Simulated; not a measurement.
# As2Rb4O6, r2SCAN: a self-consistent calculation at fixed positions

Program: an electronic-structure code (development build), plane waves with its own PAW datasets. The cell is a known structure type with other elements put in, at an estimated volume. It was generated, and needn't be a real material.

## Input

Lengths are in Å, energies in eV and positions fractional. Keys for the starting density, mixing and convergence are left out.

```yaml
crystal:
  lattice:
    - [0.0, 6.308637, 0.0]
    - [5.47138, -3.154319, 0.0]
    - [0.0, 0.0, -7.291928]
  atoms:
    - { symbol: As, position: [0.34, 0.68, 0.648] }
    - { symbol: As, position: [0.66, 0.32, 0.352] }
    - { symbol: Rb, position: [0.666, 0.332, 0.875] }
    - { symbol: Rb, position: [0.334, 0.668, 0.125] }
    - { symbol: O, position: [0.766, 0.532, 0.546] }
    - { symbol: O, position: [0.234, 0.468, 0.454] }
    - { symbol: Rb, position: [0.0, 0.0, 0.5] }
    - { symbol: Rb, position: [0.0, 0.0, 0.0] }
    - { symbol: O, position: [0.19, 0.81, 0.781] }
    - { symbol: O, position: [0.38, 0.19, 0.219] }
    - { symbol: O, position: [0.81, 0.19, 0.219] }
    - { symbol: O, position: [0.62, 0.81, 0.781] }
kpoints:
  mp_grid: { grid: [4, 4, 3], shift: [0.0, 0.5, 0.0] }
magnetization:
  spin_polarized: false
scf:
  occupations: { method: fermi_dirac }
  lower_state_search: "off"
hamiltonian:
  pseudopotentials: { kind: paw }
  xc: r2scan
basis:
  ecutwfc: 500
```

## Result

- Free energy: -26250.7033 eV per cell, -2187.5586 eV per atom (its zero depends on the PAW datasets)
- Energy extrapolated to zero smearing: -26250.6032 eV per cell
- Valence electrons: 102
- k-points at the start of the run: 16
- Spin: not polarised

Electrons near each atom are the smooth valence density's integral over a sphere (radii in Å: As 1.40, Rb 1.40, O 0.95). The spheres may overlap, only waves up to 11 Å⁻¹ are summed, and the values aren't ionic charges.

| Atom | Electrons |
|---|---|
| As 1 | 14.87 |
| As 2 | 14.87 |
| Rb 3 | 7.48 |
| Rb 4 | 7.48 |
| O 5 | 5.58 |
| O 6 | 5.58 |
| Rb 7 | 7.53 |
| Rb 8 | 7.53 |
| O 9 | 5.63 |
| O 10 | 5.63 |
| O 11 | 5.63 |
| O 12 | 5.63 |

Long-wave Fourier components of the smooth valence density, as its integral over the cell times exp(-iG·r), in electrons:

| h k l | d, Å | Re | Im |
|---|---|---|---|
| 0 0 1 | 7.292 | -12.4 | 0.00 |
| 0 1 0 | 5.471 | -6.57 | 0.00 |
| 1 0 0 | 5.465 | -9.96 | 0.00 |
| 1 -1 0 | 5.465 | -9.96 | 0.00 |
| 0 1 1 | 4.376 | -16.8 | 0.00 |
| 0 1 -1 | 4.376 | 44.0 | 0.00 |
| 1 0 1 | 4.373 | 9.60 | 0.00 |
| 1 0 -1 | 4.373 | -6.72 | 0.00 |
| 1 -1 1 | 4.373 | -6.72 | 0.00 |
| 1 -1 -1 | 4.373 | 9.60 | 0.00 |
| 0 0 2 | 3.646 | -5.99 | 0.00 |
| 1 1 0 | 3.158 | 36.1 | 0.00 |
| 1 -2 0 | 3.158 | 36.1 | 0.00 |
| 2 -1 0 | 3.154 | 30.4 | 0.00 |

This state isn't known to be the ground state.
